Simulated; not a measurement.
# Ga4Ca, a composed functional: a self-consistent calculation at fixed positions

Program: an electronic-structure code (development build), plane waves with its own PAW datasets. The cell is a known structure type with other elements put in, at an estimated volume, with no exact symmetry. It was generated, and needn't be a real material.

## Input

Lengths are in Å, energies in eV and positions fractional. Keys for the starting density, mixing and convergence are left out.

```yaml
crystal:
  lattice:
    - [-0.10241349, 4.36500861, 0.06585705]
    - [4.31141308, -0.10241349, 0.04116317]
    - [2.04996312, 2.0440439, -5.6655357]
  atoms:
    - { symbol: Ga, position: [0.412284, 0.442209, 0.197714] }
    - { symbol: Ga, position: [0.726322, 0.640294, 0.738238] }
    - { symbol: Ca, position: [0.921355, 0.02239, 0.018334] }
    - { symbol: Ga, position: [0.753488, 0.259283, 0.490259] }
    - { symbol: Ga, position: [0.298882, 0.651177, 0.466819] }
kpoints:
  mp_grid: { grid: [5, 5, 3], shift: [0.0, 0.0, 0.5] }
magnetization:
  spin_polarized: false
scf:
  occupations: { method: fermi_dirac }
  lower_state_search: "off"
hamiltonian:
  pseudopotentials: { kind: paw }
  xc: { exchange: { rpbe: 0.79, pbe: 0.21 }, correlation: pbesol }
basis:
  ecutwfc: 420
```

## Result

- Free energy: -16996.6507 eV per cell, -3399.3301 eV per atom (its zero depends on the PAW datasets)
- Energy extrapolated to zero smearing: -16996.6247 eV per cell
- Valence electrons: 62
- k-points at the start of the run: 38
- Spin: not polarised

Electrons near each atom are the smooth valence density's integral over a sphere (radii in Å: Ga 1.40, Ca 1.40). The spheres may overlap, only waves up to 11 Å⁻¹ are summed, and the values aren't ionic charges.

| Atom | Electrons |
|---|---|
| Ga 1 | 12.33 |
| Ga 2 | 12.12 |
| Ca 3 | 8.42 |
| Ga 4 | 12.05 |
| Ga 5 | 12.31 |

Long-wave Fourier components of the smooth valence density, as its integral over the cell times exp(-iG·r), in electrons:

| h k l | d, Å | Re | Im |
|---|---|---|---|
| 0 0 1 | 5.716 | -11.9 | -3.47 |
| 1 0 0 | 4.116 | -7.37 | 8.74 |
| 0 1 0 | 4.058 | -16.3 | 1.45 |
| 1 0 1 | 4.032 | -10.5 | 6.92 |
| 0 1 1 | 4.004 | 0.04 | 2.46 |
| 1 -1 0 | 3.140 | 6.84 | 7.56 |
| 1 1 1 | 2.994 | 4.13 | -11.5 |
| 1 0 -1 | 2.914 | 19.1 | -6.06 |
| 0 1 -1 | 2.883 | 17.6 | -3.20 |
| 0 0 2 | 2.858 | 6.22 | -3.31 |
| 1 0 2 | 2.826 | 10.9 | 1.23 |
| 0 1 2 | 2.826 | 9.08 | -4.68 |
| 1 -1 -1 | 2.761 | 12.3 | -3.03 |
| 1 -1 1 | 2.743 | 27.7 | -2.10 |

This state isn't known to be the ground state.
